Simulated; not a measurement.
# Ca2Mg4Bi4, r2SCAN: a self-consistent calculation at fixed positions

Program: an electronic-structure code (development build), plane waves with its own PAW datasets. The cell is strained, with displaced atoms. It was generated, and needn't be a real material.

## Input

Lengths are in Å, energies in eV and positions fractional. Keys for the starting density, mixing and convergence are left out.

```yaml
crystal:
  lattice:
    - [7.072371, 4.207329, -0.031481]
    - [-2.437398, 4.34579, -0.052279]
    - [0.016844, -0.088056, 7.944828]
  atoms:
    - { symbol: Ca, position: [0.013771, 0.964049, 0.020979] }
    - { symbol: Ca, position: [0.507927, 0.518249, 0.0043] }
    - { symbol: Mg, position: [0.173614, 0.502599, 0.618318] }
    - { symbol: Mg, position: [0.667064, 0.994887, 0.606746] }
    - { symbol: Mg, position: [0.359081, 0.974435, 0.374246] }
    - { symbol: Mg, position: [0.809101, 0.448615, 0.374839] }
    - { symbol: Bi, position: [0.154962, 0.526218, 0.259511] }
    - { symbol: Bi, position: [0.665749, 0.018491, 0.230343] }
    - { symbol: Bi, position: [0.336363, 0.967091, 0.774811] }
    - { symbol: Bi, position: [0.822259, 0.501074, 0.755602] }
kpoints:
  mp_grid: { grid: [3, 4, 3], shift: [0.0, 0.0, 0.0] }
magnetization:
  spin_polarized: false
scf:
  occupations: { method: gaussian, width: 0.0687 }
  lower_state_search: "off"
hamiltonian:
  pseudopotentials: { kind: paw }
  xc: r2scan
basis:
  ecutwfc: 500
```

## Result

- Free energy: -60999.1752 eV per cell, -6099.9175 eV per atom (its zero depends on the PAW datasets)
- Energy extrapolated to zero smearing: -60999.1752 eV per cell
- Valence electrons: 120
- k-points at the start of the run: 19
- Spin: not polarised

Electrons near each atom are the smooth valence density's integral over a sphere (radii in Å: Ca 1.40, Mg 1.40, Bi 1.40). The spheres may overlap, only waves up to 11 Å⁻¹ are summed, and the values aren't ionic charges.

| Atom | Electrons |
|---|---|
| Ca 1 | 8.30 |
| Ca 2 | 8.32 |
| Mg 3 | 8.75 |
| Mg 4 | 8.78 |
| Mg 5 | 8.77 |
| Mg 6 | 8.81 |
| Bi 7 | 13.03 |
| Bi 8 | 13.09 |
| Bi 9 | 13.00 |
| Bi 10 | 12.99 |

Long-wave Fourier components of the smooth valence density, as the integral over the cell of the density times exp(-iG·r), in electrons:

| h k l | d, Å | Re | Im |
|---|---|---|---|
| 1 0 0 | 8.226 | -3.14 | 2.00 |
| 0 0 1 | 7.943 | -6.11 | -2.46 |
| 1 0 -1 | 5.735 | -1.15 | -0.06 |
| 1 0 1 | 5.694 | 1.06 | -1.64 |
| 0 1 0 | 4.980 | 0.00 | 4.74 |
| 1 1 0 | 4.309 | -15.6 | -1.27 |
| 0 1 -1 | 4.260 | 5.07 | 4.81 |
| 1 -1 0 | 4.213 | -30.9 | -0.25 |
| 0 1 1 | 4.180 | -0.27 | 1.26 |
| 2 0 0 | 4.113 | -22.8 | -3.51 |
| 0 0 2 | 3.972 | -24.6 | 0.67 |
| 1 1 -1 | 3.823 | 3.22 | 0.95 |
| 1 1 1 | 3.753 | 37.6 | -3.83 |
| 1 -1 1 | 3.744 | 38.1 | -1.31 |

This state isn't known to be the ground state.
